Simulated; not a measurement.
# OH2, PBE: a self-consistent calculation at fixed positions

Program: an electronic-structure code (development build), plane waves with its own PAW datasets. The system is an isolated atom, molecule or cluster in a periodic box.

## Input

Lengths are in Å, energies in eV and positions fractional. Keys for the starting density, mixing and convergence are left out.

```yaml
crystal:
  lattice:
    - [10.385281, 0.0, 0.0]
    - [0.0, 9.564961, 0.0]
    - [0.0, 0.0, 9.323917]
  atoms:
    - { symbol: O, position: [0.491172983, 0.533802991, 0.521750739] }
    - { symbol: H, position: [0.570627294, 0.483076243, 0.514926104] }
    - { symbol: H, position: [0.429372706, 0.466197009, 0.478249261] }
kpoints:
  mp_grid: { grid: [1, 1, 1], shift: [0.0, 0.0, 0.0] }
magnetization:
  spin_polarized: false
scf:
  occupations: { method: fixed }
  lower_state_search: "off"
hamiltonian:
  pseudopotentials: { kind: paw }
  xc: pbe
basis:
  ecutwfc: 420
```

## Result

- Free energy: -599.2010 eV per cell, -199.7337 eV per atom (its zero depends on the PAW datasets)
- Valence electrons: 8
- k-points at the start of the run: 1
- Spin: not polarised

Electrons near each atom are the smooth valence density's integral over a sphere (radii in Å: O 0.95, H 0.66). The spheres may overlap, only waves up to 11 Å⁻¹ are summed, and the values aren't ionic charges.

| Atom | Electrons |
|---|---|
| O 1 | 5.93 |
| H 2 | 1.08 |
| H 3 | 0.98 |

Long-wave Fourier components of the smooth valence density, as its integral over the cell times exp(-iG·r), in electrons:

| h k l | d, Å | Re | Im |
|---|---|---|---|
| 1 0 0 | 10.385 | -7.62 | -0.36 |
| 0 1 0 | 9.565 | -7.53 | 1.13 |
| 0 0 1 | 9.324 | -7.58 | 0.83 |
| 1 1 0 | 7.036 | 7.22 | -0.78 |
| 1 -1 0 | 7.036 | 7.13 | 1.44 |
| 1 0 1 | 6.938 | 7.23 | -0.47 |
| 1 0 -1 | 6.938 | 7.23 | 1.14 |
| 0 1 1 | 6.677 | 6.97 | -1.86 |
| 0 1 -1 | 6.677 | 7.30 | -0.28 |
| 1 1 1 | 5.616 | -6.69 | 1.52 |
| 1 1 -1 | 5.616 | -7.01 | -0.04 |
| 1 -1 1 | 5.616 | -6.93 | -0.62 |
| 1 -1 -1 | 5.616 | -6.61 | -2.11 |
| 2 0 0 | 5.193 | 6.62 | 0.65 |

This state isn't known to be the ground state.
